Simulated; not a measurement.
# YGa4Ti2, PBE: a self-consistent calculation at fixed positions

Program: an electronic-structure code (development build), plane waves with its own PAW datasets. The cell is strained, with displaced atoms. It was generated, and needn't be a real material.

## Input

Lengths are in Å, energies in eV and positions fractional. Keys for the starting density, mixing and convergence are left out.

```yaml
crystal:
  lattice:
    - [-3.352782, 3.267194, 2.807337]
    - [3.303377, -3.296655, 2.782927]
    - [3.414007, 3.357881, -2.843395]
  atoms:
    - { symbol: "Y", position: [0.00102, 0.988589, 0.03697] }
    - { symbol: Ga, position: [0.283225, 0.260554, 0.613664] }
    - { symbol: Ga, position: [0.313272, 0.729354, 0.007772] }
    - { symbol: Ga, position: [0.697974, 0.693582, 0.368366] }
    - { symbol: Ga, position: [0.66347, 0.26754, 0.990376] }
    - { symbol: Ti, position: [0.739327, 0.254647, 0.512309] }
    - { symbol: Ti, position: [0.258132, 0.807927, 0.502176] }
kpoints:
  mp_grid: { grid: [4, 4, 4], shift: [0.0, 0.5, 0.0] }
magnetization:
  spin_polarized: false
scf:
  occupations: { method: fermi_dirac }
  lower_state_search: "off"
hamiltonian:
  pseudopotentials: { kind: paw }
  xc: pbe
basis:
  ecutwfc: 420
```

## Result

- Free energy: -23982.6104 eV per cell, -3426.0872 eV per atom (its zero depends on the PAW datasets)
- Energy extrapolated to zero smearing: -23982.5138 eV per cell
- Valence electrons: 87
- k-points at the start of the run: 32
- Spin: not polarised

Electrons near each atom are the smooth valence density's integral over a sphere (radii in Å: Y 1.40, Ga 1.40, Ti 1.40). The spheres may overlap, only waves up to 11 Å⁻¹ are summed, and the values aren't ionic charges.

| Atom | Electrons |
|---|---|
| Y 1 | 8.98 |
| Ga 2 | 12.39 |
| Ga 3 | 12.25 |
| Ga 4 | 12.23 |
| Ga 5 | 12.34 |
| Ti 6 | 10.89 |
| Ti 7 | 11.09 |

Long-wave Fourier components of the smooth valence density, as its integral over the cell times exp(-iG·r), in electrons:

| h k l | d, Å | Re | Im |
|---|---|---|---|
| 0 0 1 | 4.760 | -5.40 | -1.73 |
| 1 -1 0 | 4.674 | -7.28 | -7.56 |
| 1 0 -1 | 4.334 | -10.0 | 1.16 |
| 0 1 -1 | 4.294 | -11.6 | 1.76 |
| 0 1 0 | 4.259 | 3.46 | -0.73 |
| 1 0 0 | 4.250 | -9.02 | -1.14 |
| 1 -1 -1 | 3.358 | -9.83 | 6.03 |
| 1 -1 1 | 3.312 | -7.35 | 0.02 |
| 1 1 -1 | 2.795 | 25.0 | 7.10 |
| 1 0 -2 | 2.678 | 12.6 | 0.55 |
| 0 1 -2 | 2.657 | 19.3 | 2.51 |
| 2 -1 -1 | 2.637 | 11.4 | 3.15 |
| 0 1 1 | 2.632 | 15.2 | 2.50 |
| 1 0 1 | 2.619 | 10.7 | -0.02 |

This state isn't known to be the ground state.
